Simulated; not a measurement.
# N2Sm4S3, a composed functional: a self-consistent calculation at fixed positions

Program: an electronic-structure code (development build), plane waves with its own PAW datasets. The cell is disordered. It was generated, and needn't be a real material.

## Input

Lengths are in Å, energies in eV and positions fractional. Keys for the starting density, mixing and convergence are left out.

```yaml
crystal:
  lattice:
    - [5.348512, -0.559335, -0.331421]
    - [-1.469917, 6.599978, 0.739915]
    - [1.276527, -0.210057, 6.215687]
  atoms:
    - { symbol: "N", position: [0.558469, 0.024311, 0.10897] }
    - { symbol: "N", position: [0.920683, 0.610154, 0.48887] }
    - { symbol: Sm, position: [0.420929, 0.589156, 0.393787] }
    - { symbol: Sm, position: [0.770617, 0.864409, 0.770415] }
    - { symbol: S, position: [0.945311, 0.86765, 0.187367] }
    - { symbol: S, position: [0.935033, 0.315598, 0.65735] }
    - { symbol: S, position: [0.512607, 0.031406, 0.447869] }
    - { symbol: Sm, position: [0.902161, 0.419549, 0.103966] }
    - { symbol: Sm, position: [0.375142, 0.234255, 0.824015] }
kpoints:
  mp_grid: { grid: [4, 3, 3], shift: [0.0, 0.0, 0.0] }
magnetization:
  spin_polarized: false
scf:
  occupations: { method: gaussian, width: 0.053 }
  lower_state_search: "off"
hamiltonian:
  pseudopotentials: { kind: paw }
  xc: { exchange: rpw86, correlation: lyp }
basis:
  ecutwfc: 420
```

## Result

- Free energy: -36714.0756 eV per cell, -4079.3417 eV per atom (its zero depends on the PAW datasets)
- Energy extrapolated to zero smearing: -36714.0538 eV per cell
- Valence electrons: 92
- k-points at the start of the run: 19
- Spin: not polarised

Electrons near each atom are the smooth valence density's integral over a sphere (radii in Å: N 1.02, Sm 1.40, S 1.32). The spheres may overlap, only waves up to 11 Å⁻¹ are summed, and the values aren't ionic charges.

| Atom | Electrons |
|---|---|
| N 1 | 4.50 |
| N 2 | 4.50 |
| Sm 3 | 13.68 |
| Sm 4 | 13.65 |
| S 5 | 5.19 |
| S 6 | 5.38 |
| S 7 | 5.26 |
| Sm 8 | 13.68 |
| Sm 9 | 13.71 |

Long-wave Fourier components of the smooth valence density, as its integral over the cell times exp(-iG·r), in electrons:

| h k l | d, Å | Re | Im |
|---|---|---|---|
| 0 1 0 | 6.418 | -5.63 | -2.21 |
| 0 0 1 | 6.263 | 1.26 | 3.45 |
| 1 0 0 | 5.034 | -4.21 | 12.2 |
| 1 -1 0 | 4.805 | 2.03 | 3.82 |
| 0 1 1 | 4.678 | 13.9 | 0.54 |
| 0 1 -1 | 4.309 | -1.90 | -25.2 |
| 1 0 1 | 4.275 | 5.93 | 3.72 |
| 1 -1 1 | 3.995 | -0.80 | 8.11 |
| 1 -1 -1 | 3.652 | -6.39 | -23.8 |
| 1 0 -1 | 3.647 | 9.03 | 7.13 |
| 1 1 0 | 3.447 | -17.4 | 7.38 |
| 1 1 1 | 3.239 | -21.3 | -13.7 |
| 1 -2 0 | 3.232 | 17.8 | -13.2 |
| 0 2 0 | 3.209 | 3.14 | 6.16 |

A later search on this cell and these settings reached a state 2.3 meV per atom lower, so the state above isn't the ground state.
